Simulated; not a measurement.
# Y4Cl4, a composed functional: a self-consistent calculation at fixed positions

Program: an electronic-structure code (development build), plane waves with its own PAW datasets. The cell is a slab in vacuum. It was generated, and needn't be a real material.

## Input

Lengths are in Å, energies in eV and positions fractional. Keys for the starting density, mixing and convergence are left out.

```yaml
crystal:
  lattice:
    - [4.128269, 0.0, 0.0]
    - [-1.659591, -8.937843, 0.0]
    - [0.0, 0.0, 16.228943]
  atoms:
    - { symbol: "Y", position: [0.789229, 0.711273, 0.173165] }
    - { symbol: "Y", position: [0.336241, 0.742246, 0.396705] }
    - { symbol: "Y", position: [0.683741, 0.347915, 0.047701] }
    - { symbol: "Y", position: [0.147521, 0.374826, 0.277498] }
    - { symbol: Cl, position: [0.087721, 0.182555, 0.124661] }
    - { symbol: Cl, position: [0.517099, 0.210256, 0.366461] }
    - { symbol: Cl, position: [0.41794, 0.845117, 0.078236] }
    - { symbol: Cl, position: [0.862874, 0.914217, 0.302387] }
kpoints:
  mp_grid: { grid: [5, 2, 1], shift: [0.5, 0.0, 0.0] }
magnetization:
  spin_polarized: false
scf:
  occupations: { method: fermi_dirac }
  lower_state_search: "off"
hamiltonian:
  pseudopotentials: { kind: paw }
  xc:
    exchange: { pbe: { weight: 1.0, kappa: 0.893, mu: 0.1446 } }
    correlation: pbe
basis:
  ecutwfc: 420
```

## Result

- Free energy: -19467.6955 eV per cell, -2433.4619 eV per atom (its zero depends on the PAW datasets)
- Energy extrapolated to zero smearing: -19467.5092 eV per cell
- Valence electrons: 72
- k-points at the start of the run: 6
- Spin: not polarised

Electrons near each atom are the smooth valence density's integral over a sphere (radii in Å: Y 1.40, Cl 1.28). The spheres may overlap, only waves up to 11 Å⁻¹ are summed, and the values aren't ionic charges.

| Atom | Electrons |
|---|---|
| Y 1 | 8.66 |
| Y 2 | 8.63 |
| Y 3 | 8.66 |
| Y 4 | 8.62 |
| Cl 5 | 6.19 |
| Cl 6 | 6.17 |
| Cl 7 | 6.19 |
| Cl 8 | 6.18 |

Long-wave Fourier components of the smooth valence density, as its integral over the cell times exp(-iG·r), in electrons:

| h k l | d, Å | Re | Im |
|---|---|---|---|
| 0 0 1 | 16.229 | 8.88 | -49.1 |
| 0 1 0 | 8.938 | -2.08 | 0.90 |
| 0 0 2 | 8.114 | -6.34 | -2.31 |
| 0 1 1 | 7.829 | -0.65 | -4.83 |
| 0 1 -1 | 7.829 | -4.48 | -6.60 |
| 0 1 2 | 6.008 | -0.26 | -0.22 |
| 0 1 -2 | 6.008 | 1.42 | -3.20 |
| 0 0 3 | 5.410 | 9.95 | -15.8 |
| 0 1 3 | 4.628 | 2.19 | -12.6 |
| 0 1 -3 | 4.628 | -2.14 | -4.91 |
| 0 2 0 | 4.469 | -23.4 | 12.9 |
| 0 2 1 | 4.309 | 6.20 | 20.7 |
| 0 2 -1 | 4.309 | -8.54 | -8.54 |
| 1 0 0 | 4.059 | -2.38 | 0.86 |

This state isn't known to be the ground state.
